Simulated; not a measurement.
# FeAs, PBE +U: a self-consistent calculation at fixed positions

Program: an electronic-structure code (development build), plane waves with its own PAW datasets. The cell is a known structure type with other elements put in, at an estimated volume. It was generated, and needn't be a real material.

## Input

Lengths are in Å, energies in eV and positions fractional. Keys for the starting density, mixing and convergence are left out.

```yaml
crystal:
  lattice:
    - [0.0, 2.62582441, 2.62582441]
    - [2.62582441, 0.0, 2.62582441]
    - [2.62582441, 2.62582441, 0.0]
  atoms:
    - { symbol: Fe, position: [0.0, 0.0, 0.0], spin: 5.0 }
    - { symbol: As, position: [0.5, 0.5, 0.5] }
kpoints:
  mp_grid: { grid: [6, 6, 6], shift: [0.0, 0.0, 0.0] }
magnetization:
  spin_polarized: true
scf:
  occupations: { method: fermi_dirac }
hamiltonian:
  pseudopotentials: { kind: paw }
  xc: pbe
  hubbard:
    projectors: all-electron-ortho-atomic
    sites: [{ species: Fe, l: d, u_eff: 6.0 }]
basis:
  ecutwfc: 420
```

## Result

- Free energy: -9333.7396 eV per cell, -4666.8698 eV per atom (its zero depends on the PAW datasets)
- Energy extrapolated to zero smearing: -9333.7269 eV per cell
- Valence electrons: 31
- k-points at the start of the run: 112 (the crystal's symmetry wasn't imposed)
- Spin: collinear
- Total spin moment of the cell: about 3.1 μB

Electrons near each atom are the smooth valence density's integral over a sphere (radii in Å: Fe 1.40, As 1.40). The spheres may overlap, only waves up to 11 Å⁻¹ are summed, and the values aren't ionic charges. The spin moments are the program's own, from other spheres that don't overlap.

| Atom | Electrons | Spin moment, μB |
|---|---|---|
| Fe 1 | 15.22 | 3.40 |
| As 2 | 14.16 | -0.26 |

Eigenvalues of the Hubbard occupation matrices (spin up; spin down):

- Fe 1 3d: 0.96 0.97 0.99 1.00 1.00; 0.03 0.03 0.13 0.27 0.99

Long-wave Fourier components of the smooth valence density, as its integral over the cell times exp(-iG·r), in electrons:

| h k l | d, Å | Re | Im |
|---|---|---|---|
| 0 0 1 | 3.032 | 1.25 | 0.00 |
| 0 1 0 | 3.032 | 1.25 | 0.00 |
| 1 0 0 | 3.032 | 1.25 | 0.00 |
| 1 1 1 | 3.032 | 1.25 | 0.00 |
| 0 1 1 | 2.626 | 19.5 | 0.00 |
| 1 0 1 | 2.626 | 19.5 | 0.00 |
| 1 1 0 | 2.626 | 19.6 | 0.00 |
| 1 -1 0 | 1.857 | 14.4 | 0.00 |
| 0 1 -1 | 1.857 | 14.4 | 0.00 |
| 1 0 -1 | 1.857 | 14.4 | 0.00 |
| 1 1 2 | 1.857 | 14.4 | 0.00 |
| 1 2 1 | 1.857 | 14.4 | 0.00 |
| 2 1 1 | 1.857 | 14.4 | 0.00 |
| 0 2 1 | 1.583 | 0.95 | 0.00 |

This state isn't known to be the ground state.
